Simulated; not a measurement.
# Na4Li2Cl10, LDA: a self-consistent calculation at fixed positions

Program: an electronic-structure code (development build), plane waves with its own PAW datasets. The cell is a known structure type with other elements put in, at an estimated volume, with no exact symmetry. It was generated, and needn't be a real material.

## Input

Lengths are in Å, energies in eV and positions fractional. Keys for the starting density, mixing and convergence are left out.

```yaml
crystal:
  lattice:
    - [7.64454065, 0.15849115, 0.04727333]
    - [0.17284842, 6.62471093, -0.10360432]
    - [-0.03786352, -0.15911732, 8.59119875]
  atoms:
    - { symbol: Na, position: [0.486471, 0.020853, 0.18578] }
    - { symbol: Na, position: [0.03103, 0.5077, 0.464889] }
    - { symbol: Na, position: [0.548135, 0.008678, 0.701493] }
    - { symbol: Na, position: [0.885719, 0.541793, 0.917741] }
    - { symbol: Li, position: [0.340111, 0.571219, 0.884061] }
    - { symbol: Li, position: [0.079809, 0.028023, 0.822591] }
    - { symbol: Cl, position: [0.537571, 0.50657, 0.463628] }
    - { symbol: Cl, position: [0.00728, 0.967743, 0.177696] }
    - { symbol: Cl, position: [0.159932, 0.717418, 0.71289] }
    - { symbol: Cl, position: [0.900681, 0.233579, 0.689957] }
    - { symbol: Cl, position: [0.682201, 0.74921, 0.445251] }
    - { symbol: Cl, position: [0.346568, 0.187731, 0.440554] }
    - { symbol: Cl, position: [0.166848, 0.665729, 0.161261] }
    - { symbol: Cl, position: [0.84954, 0.249821, 0.159134] }
    - { symbol: Cl, position: [0.331472, 0.25731, 0.926089] }
    - { symbol: Cl, position: [0.599997, 0.772299, 0.949124] }
kpoints:
  mp_grid: { grid: [3, 3, 2], shift: [0.5, 0.0, 0.5] }
magnetization:
  spin_polarized: false
scf:
  occupations: { method: fermi_dirac }
  lower_state_search: "off"
hamiltonian:
  pseudopotentials: { kind: paw }
  xc: lda
basis:
  ecutwfc: 420
```

## Result

- Free energy: -16730.0500 eV per cell, -1045.6281 eV per atom (its zero depends on the PAW datasets)
- Energy extrapolated to zero smearing: -16730.0500 eV per cell
- Valence electrons: 112
- k-points at the start of the run: 9
- Spin: not polarised

Electrons near each atom are the smooth valence density's integral over a sphere (radii in Å: Na 1.40, Li 1.40, Cl 1.28). The spheres may overlap, only waves up to 11 Å⁻¹ are summed, and the values aren't ionic charges.

| Atom | Electrons |
|---|---|
| Na 1 | 8.21 |
| Na 2 | 8.15 |
| Na 3 | 8.18 |
| Na 4 | 8.22 |
| Li 5 | 3.05 |
| Li 6 | 2.78 |
| Cl 7 | 6.22 |
| Cl 8 | 6.15 |
| Cl 9 | 6.22 |
| Cl 10 | 6.19 |
| Cl 11 | 6.27 |
| Cl 12 | 6.13 |
| Cl 13 | 6.14 |
| Cl 14 | 6.16 |
| Cl 15 | 6.20 |
| Cl 16 | 6.20 |

Long-wave Fourier components of the smooth valence density, as its integral over the cell times exp(-iG·r), in electrons:

| h k l | d, Å | Re | Im |
|---|---|---|---|
| 0 0 1 | 8.588 | 2.58 | 1.55 |
| 1 0 0 | 7.638 | 0.16 | -0.09 |
| 0 1 0 | 6.617 | -0.51 | 2.30 |
| 1 0 1 | 5.716 | 2.87 | -0.37 |
| 1 0 -1 | 5.699 | 4.53 | -0.24 |
| 0 1 -1 | 5.331 | 6.66 | 5.80 |
| 0 1 1 | 5.156 | 5.19 | -1.19 |
| 1 1 0 | 5.121 | -19.3 | -0.21 |
| 1 -1 0 | 4.889 | -16.4 | 0.23 |
| 1 1 -1 | 4.447 | 1.27 | 0.74 |
| 1 1 1 | 4.351 | 4.62 | -4.89 |
| 1 -1 1 | 4.300 | -5.09 | -4.29 |
| 0 0 2 | 4.294 | 1.68 | 0.95 |
| 1 -1 -1 | 4.200 | 1.39 | 1.84 |

This state isn't known to be the ground state.
